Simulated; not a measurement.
# Br8Cd2, r2SCAN: a self-consistent calculation at fixed positions

Program: an electronic-structure code (development build), plane waves with its own PAW datasets. The cell is a known structure type with other elements put in, then strained and with its atoms displaced. It was generated, and needn't be a real material.

## Input

Lengths are in Å, energies in eV and positions fractional. Keys for the starting density, mixing and convergence are left out.

```yaml
crystal:
  lattice:
    - [0.007285, 6.894598, -0.165757]
    - [6.281591, -3.440902, -0.000562]
    - [-0.4909, 3.595881, -6.597431]
  atoms:
    - { symbol: Br, position: [0.206606, 0.240974, 0.795524] }
    - { symbol: Br, position: [0.820733, 0.786139, 0.17843] }
    - { symbol: Br, position: [0.32864, 0.779494, 0.180391] }
    - { symbol: Br, position: [0.722967, 0.227935, 0.799596] }
    - { symbol: Br, position: [0.243124, 0.76509, 0.731446] }
    - { symbol: Br, position: [0.225998, 0.278066, 0.330793] }
    - { symbol: Br, position: [0.711053, 0.304976, 0.31181] }
    - { symbol: Br, position: [0.793408, 0.731553, 0.689061] }
    - { symbol: Cd, position: [0.321759, 0.999171, 0.988701] }
    - { symbol: Cd, position: [0.706208, 0.973407, 0.98862] }
kpoints:
  mp_grid: { grid: [4, 3, 3], shift: [0.5, 0.0, 0.0] }
magnetization:
  spin_polarized: false
scf:
  occupations: { method: fermi_dirac }
  lower_state_search: "off"
hamiltonian:
  pseudopotentials: { kind: paw }
  xc: r2scan
basis:
  ecutwfc: 500
```

## Result

- Free energy: -38878.3224 eV per cell, -3887.8322 eV per atom (its zero depends on the PAW datasets)
- Energy extrapolated to zero smearing: -38878.0993 eV per cell
- Valence electrons: 96
- k-points at the start of the run: 18
- Spin: not polarised

Electrons near each atom are the smooth valence density's integral over a sphere (radii in Å: Br 1.40, Cd 1.40). The spheres may overlap, only waves up to 11 Å⁻¹ are summed, and the values aren't ionic charges.

| Atom | Electrons |
|---|---|
| Br 1 | 5.92 |
| Br 2 | 5.99 |
| Br 3 | 6.43 |
| Br 4 | 6.22 |
| Br 5 | 6.11 |
| Br 6 | 5.88 |
| Br 7 | 5.85 |
| Br 8 | 6.02 |
| Cd 9 | 19.16 |
| Cd 10 | 19.17 |

Long-wave Fourier components of the smooth valence density, as its integral over the cell times exp(-iG·r), in electrons:

| h k l | d, Å | Re | Im |
|---|---|---|---|
| 0 0 1 | 6.515 | 36.5 | 3.87 |
| 0 1 0 | 6.273 | 35.9 | 3.27 |
| 1 -1 1 | 5.623 | -10.9 | 1.47 |
| 1 0 1 | 5.512 | -12.0 | 2.57 |
| 1 0 0 | 5.466 | -10.8 | 1.05 |
| 1 -1 0 | 5.327 | -9.10 | -0.86 |
| 0 1 -1 | 4.667 | 34.9 | 2.11 |
| 0 1 1 | 4.384 | 34.0 | 9.06 |
| 1 -1 2 | 3.648 | -7.70 | 0.77 |
| 1 0 2 | 3.547 | -9.13 | -0.71 |
| 1 0 -1 | 3.510 | -11.1 | -0.53 |
| 1 -2 1 | 3.510 | -5.13 | -3.93 |
| 1 1 0 | 3.481 | -12.5 | 0.01 |
| 2 -1 1 | 3.445 | -22.5 | 1.23 |

This state isn't known to be the ground state.
